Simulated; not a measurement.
# PdCe3N, PBE: a self-consistent calculation at fixed positions

Program: an electronic-structure code (development build), plane waves with its own PAW datasets. The cell is a known structure type with other elements put in, then strained and with its atoms displaced. It was generated, and needn't be a real material.

## Input

Lengths are in Å, energies in eV and positions fractional. Keys for the starting density, mixing and convergence are left out.

```yaml
crystal:
  lattice:
    - [4.793902, -0.054684, 0.009418]
    - [-0.054684, 4.734134, -0.053327]
    - [0.009418, -0.053327, 4.794693]
  atoms:
    - { symbol: Pd, position: [0.992498, 0.010624, 0.016782] }
    - { symbol: Ce, position: [0.500898, 0.488681, 0.986731] }
    - { symbol: Ce, position: [0.02833, 0.509859, 0.521261] }
    - { symbol: Ce, position: [0.512258, 0.012542, 0.477587] }
    - { symbol: "N", position: [0.486944, 0.475748, 0.535584] }
kpoints:
  mp_grid: { grid: [4, 4, 4], shift: [0.0, 0.0, 0.0] }
magnetization:
  spin_polarized: false
scf:
  occupations: { method: fermi_dirac }
  lower_state_search: "off"
hamiltonian:
  pseudopotentials: { kind: paw }
  xc: pbe
basis:
  ecutwfc: 420
```

## Result

- Free energy: -27086.7771 eV per cell, -5417.3554 eV per atom (its zero depends on the PAW datasets)
- Energy extrapolated to zero smearing: -27086.5287 eV per cell
- Valence electrons: 59
- k-points at the start of the run: 36
- Spin: not polarised

Electrons near each atom are the smooth valence density's integral over a sphere (radii in Å: Pd 1.40, Ce 1.40, N 1.02). The spheres may overlap, only waves up to 11 Å⁻¹ are summed, and the values aren't ionic charges.

| Atom | Electrons |
|---|---|
| Pd 1 | 17.15 |
| Ce 2 | 9.58 |
| Ce 3 | 9.55 |
| Ce 4 | 9.56 |
| N 5 | 5.06 |

Long-wave Fourier components of the smooth valence density, as its integral over the cell times exp(-iG·r), in electrons:

| h k l | d, Å | Re | Im |
|---|---|---|---|
| 0 0 1 | 4.794 | 2.91 | 0.00 |
| 1 0 0 | 4.793 | 2.65 | -0.43 |
| 0 1 0 | 4.732 | 2.82 | -2.38 |
| 1 -1 0 | 3.407 | 11.0 | 1.40 |
| 0 1 -1 | 3.406 | 10.9 | 3.59 |
| 1 0 1 | 3.395 | 11.2 | 0.35 |
| 1 0 -1 | 3.383 | 10.6 | 2.65 |
| 0 1 1 | 3.331 | 10.8 | -4.64 |
| 1 1 0 | 3.330 | 11.1 | 3.12 |
| 1 -1 1 | 2.802 | 19.7 | 0.65 |
| 1 -1 -1 | 2.753 | 18.9 | 0.76 |
| 1 1 -1 | 2.752 | 19.3 | -2.13 |
| 1 1 1 | 2.718 | 18.4 | -2.26 |
| 0 0 2 | 2.397 | 19.8 | -2.68 |

This state isn't known to be the ground state.
